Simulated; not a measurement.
# VO3La, PBE +U: a self-consistent calculation at fixed positions

Program: an electronic-structure code (development build), plane waves with its own PAW datasets. The cell is a known structure type with other elements put in, at an estimated volume. It was generated, and needn't be a real material.

## Input

Lengths are in Å, energies in eV and positions fractional. Keys for the starting density, mixing and convergence are left out.

```yaml
crystal:
  lattice:
    - [4.11435711, 0.0, 0.0]
    - [0.0, 4.11435711, 0.0]
    - [0.0, 0.0, 4.11435711]
  atoms:
    - { symbol: V, position: [0.0, 0.0, 0.0], spin: 2.0 }
    - { symbol: O, position: [0.5, 0.0, 0.0] }
    - { symbol: O, position: [0.0, 0.5, 0.0] }
    - { symbol: O, position: [0.0, 0.0, 0.5] }
    - { symbol: La, position: [0.5, 0.5, 0.5] }
kpoints:
  mp_grid: { grid: [5, 5, 5], shift: [0.0, 0.0, 0.0] }
magnetization:
  spin_polarized: true
scf:
  occupations: { method: fermi_dirac }
hamiltonian:
  pseudopotentials: { kind: paw }
  xc: pbe
  hubbard:
    projectors: all-electron-ortho-atomic
    sites: [{ species: V, l: d, u_eff: 1.79 }]
basis:
  ecutwfc: 420
```

## Result

- Free energy: -10869.6644 eV per cell, -2173.9329 eV per atom (its zero depends on the PAW datasets)
- Energy extrapolated to zero smearing: -10869.6487 eV per cell
- Valence electrons: 42
- k-points at the start of the run: 63 (the crystal's symmetry wasn't imposed)
- Spin: collinear
- Total spin moment of the cell: about 2.0 μB

Electrons near each atom are the smooth valence density's integral over a sphere (radii in Å: V 1.40, O 0.95, La 1.40). The spheres may overlap, only waves up to 11 Å⁻¹ are summed, and the values aren't ionic charges. The spin moments are the program's own, from other spheres that don't overlap.

| Atom | Electrons | Spin moment, μB |
|---|---|---|
| V 1 | 12.52 | 1.53 |
| O 2 | 5.64 | 0.00 |
| O 3 | 5.64 | 0.00 |
| O 4 | 5.64 | 0.00 |
| La 5 | 7.98 | 0.04 |

Eigenvalues of the Hubbard occupation matrices (spin up; spin down):

- V 1 3d: 0.23 0.25 0.25 0.94 0.94; 0.08 0.08 0.10 0.21 0.21

Long-wave Fourier components of the smooth valence density, as the integral over the cell of the density times exp(-iG·r), in electrons:

| h k l | d, Å | Re | Im |
|---|---|---|---|
| 0 0 1 | 4.114 | 9.11 | 0.00 |
| 0 1 0 | 4.114 | 9.11 | 0.00 |
| 1 0 0 | 4.114 | 9.11 | 0.00 |
| 0 1 1 | 2.909 | 7.44 | 0.00 |
| 0 1 -1 | 2.909 | 7.35 | 0.00 |
| 1 0 1 | 2.909 | 7.44 | 0.00 |
| 1 0 -1 | 2.909 | 7.35 | 0.00 |
| 1 1 0 | 2.909 | 7.44 | 0.00 |
| 1 -1 0 | 2.909 | 7.35 | 0.00 |
| 1 1 1 | 2.375 | -6.76 | 0.00 |
| 1 1 -1 | 2.375 | -6.82 | 0.00 |
| 1 -1 1 | 2.375 | -6.82 | 0.00 |
| 1 -1 -1 | 2.375 | -6.82 | 0.00 |
| 0 0 2 | 2.057 | 16.8 | 0.00 |

This state isn't known to be the ground state.
